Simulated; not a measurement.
# Ca2Br2F2, a composed functional: a self-consistent calculation at fixed positions

Program: an electronic-structure code (development build), plane waves with its own PAW datasets. The cell is a known structure type with other elements put in, then strained and with its atoms displaced. It was generated, and needn't be a real material. It carries a charge of -1 e.

## Input

Lengths are in Å, energies in eV and positions fractional. Keys for the starting density, mixing and convergence are left out.

```yaml
crystal:
  lattice:
    - [3.979328, 0.041014, 0.022636]
    - [0.041014, 4.032066, -0.037073]
    - [0.039634, -0.064912, 7.111095]
  atoms:
    - { symbol: Ca, position: [0.253162, 0.229474, 0.221736] }
    - { symbol: Ca, position: [0.744973, 0.726666, 0.831383] }
    - { symbol: Br, position: [0.253186, 0.249573, 0.644448] }
    - { symbol: Br, position: [0.74541, 0.730385, 0.343671] }
    - { symbol: F, position: [0.763017, 0.256132, 0.976435] }
    - { symbol: F, position: [0.270973, 0.759305, 0.984907] }
kpoints:
  mp_grid: { grid: [3, 3, 2], shift: [0, 0, 0] }
magnetization:
  spin_polarized: false
scf:
  occupations: { method: fermi_dirac, width: 0.0297 }
hamiltonian:
  pseudopotentials: { kind: paw }
  xc:
    exchange: pbe
    correlation: pbe
    exx: { coeff: 0.472, omega: 0.193 }
total_charge: -1
basis:
  ecutwfc: 420
```

## Result

The hybrid ran on the mesh above. Its free energy and density were then corrected to a 5×5×3 mesh, by adding the change that a PBE run showed between the two meshes.

- Free energy: -10827.7671 eV per cell, -1804.6279 eV per atom (its zero depends on the PAW datasets)
- Valence electrons: 49
- k-points at the start of the run: 10
- Spin: not polarised

Electrons near each atom are the smooth valence density's integral over a sphere (radii in Å: Ca 1.40, Br 1.40, F 0.96). The spheres may overlap, only waves up to 11 Å⁻¹ are summed, and the values aren't ionic charges.

| Atom | Electrons |
|---|---|
| Ca 1 | 8.49 |
| Ca 2 | 8.57 |
| Br 3 | 6.26 |
| Br 4 | 6.28 |
| F 5 | 6.82 |
| F 6 | 6.82 |

Long-wave Fourier components of the smooth valence density, as the integral over the cell of the density times exp(-iG·r), in electrons:

| h k l | d, Å | Re | Im |
|---|---|---|---|
| 0 0 1 | 7.110 | 12.0 | 0.34 |
| 0 1 0 | 4.031 | -0.52 | -0.12 |
| 1 0 0 | 3.978 | -0.88 | 0.08 |
| 0 0 2 | 3.555 | -0.17 | 5.94 |
| 0 1 -1 | 3.535 | 5.36 | 3.51 |
| 1 0 1 | 3.489 | -6.21 | 2.16 |
| 0 1 1 | 3.479 | -5.24 | 1.02 |
| 1 0 -1 | 3.455 | 5.59 | 2.19 |
| 1 1 0 | 2.861 | -5.00 | -3.58 |
| 1 -1 0 | 2.803 | 4.63 | -1.05 |
| 0 1 -2 | 2.691 | 9.80 | 3.12 |
| 1 0 2 | 2.666 | -11.0 | 1.59 |
| 1 1 -1 | 2.659 | 9.24 | -3.84 |
| 1 1 1 | 2.650 | 9.50 | -0.14 |

This state isn't known to be the ground state.
